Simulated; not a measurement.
# NaGdSe2, PBE: a self-consistent calculation at fixed positions

Program: an electronic-structure code (development build), plane waves with its own PAW datasets. The cell is a known structure type with other elements put in, then strained and with its atoms displaced. It was generated, and needn't be a real material.

## Input

Lengths are in Å, energies in eV and positions fractional. Keys for the starting density, mixing and convergence are left out.

```yaml
crystal:
  lattice:
    - [4.191591, 0.001793, 0.002368]
    - [-2.094243, 3.629665, -0.001337]
    - [-2.091362, 1.208995, 6.930396]
  atoms:
    - { symbol: Na, position: [0.973358, 0.990586, 0.968333] }
    - { symbol: Gd, position: [0.443382, 0.43921, 0.475004], spin: -2.0 }
    - { symbol: Se, position: [0.206928, 0.725721, 0.747955] }
    - { symbol: Se, position: [0.791733, 0.227554, 0.304786] }
kpoints:
  mp_grid: { grid: [5, 5, 3], shift: [0.5, 0.5, 0.0] }
magnetization:
  spin_polarized: true
scf:
  occupations: { method: fermi_dirac, width: 0.1203 }
  lower_state_search: "off"
hamiltonian:
  pseudopotentials: { kind: paw }
  xc: pbe
basis:
  ecutwfc: 420
```

## Result

- Free energy: -21762.7910 eV per cell, -5440.6977 eV per atom (its zero depends on the PAW datasets)
- Valence electrons: 59
- Spin: collinear
- Total spin moment of the cell: about -7.0 μB

Electrons near each atom are the smooth valence density's integral over a sphere (radii in Å: Na 1.40, Gd 1.40, Se 1.40). The spheres may overlap, only waves up to 11 Å⁻¹ are summed, and the values aren't ionic charges. The spin moments are the program's own, from other spheres that don't overlap.

| Atom | Electrons | Spin moment, μB |
|---|---|---|
| Na 1 | 8.24 | 0.00 |
| Gd 2 | 15.79 | -6.82 |
| Se 3 | 15.08 | 0.00 |
| Se 4 | 15.31 | 0.01 |

Long-wave Fourier components of the smooth valence density, as its integral over the cell times exp(-iG·r), in electrons:

| h k l | d, Å | Re | Im |
|---|---|---|---|
| 0 0 1 | 6.932 | -12.7 | 0.14 |
| 1 0 0 | 3.578 | 2.31 | -2.92 |
| 0 1 0 | 3.576 | -4.07 | -4.06 |
| 1 -1 -1 | 3.574 | -6.61 | 1.46 |
| 0 0 2 | 3.466 | -3.61 | 13.7 |
| 0 1 1 | 3.428 | -6.71 | 8.19 |
| 1 0 -1 | 3.427 | -5.06 | -1.93 |
| 1 -1 0 | 3.427 | -4.25 | 3.73 |
| 1 0 1 | 2.978 | 34.5 | 4.25 |
| 0 1 -1 | 2.977 | 37.1 | 7.97 |
| 1 -1 -2 | 2.974 | 37.4 | -1.28 |
| 1 -1 1 | 2.736 | 4.93 | -1.94 |
| 0 1 2 | 2.735 | 5.57 | -4.67 |
| 1 0 -2 | 2.734 | -1.57 | -1.28 |

This state isn't known to be the ground state.
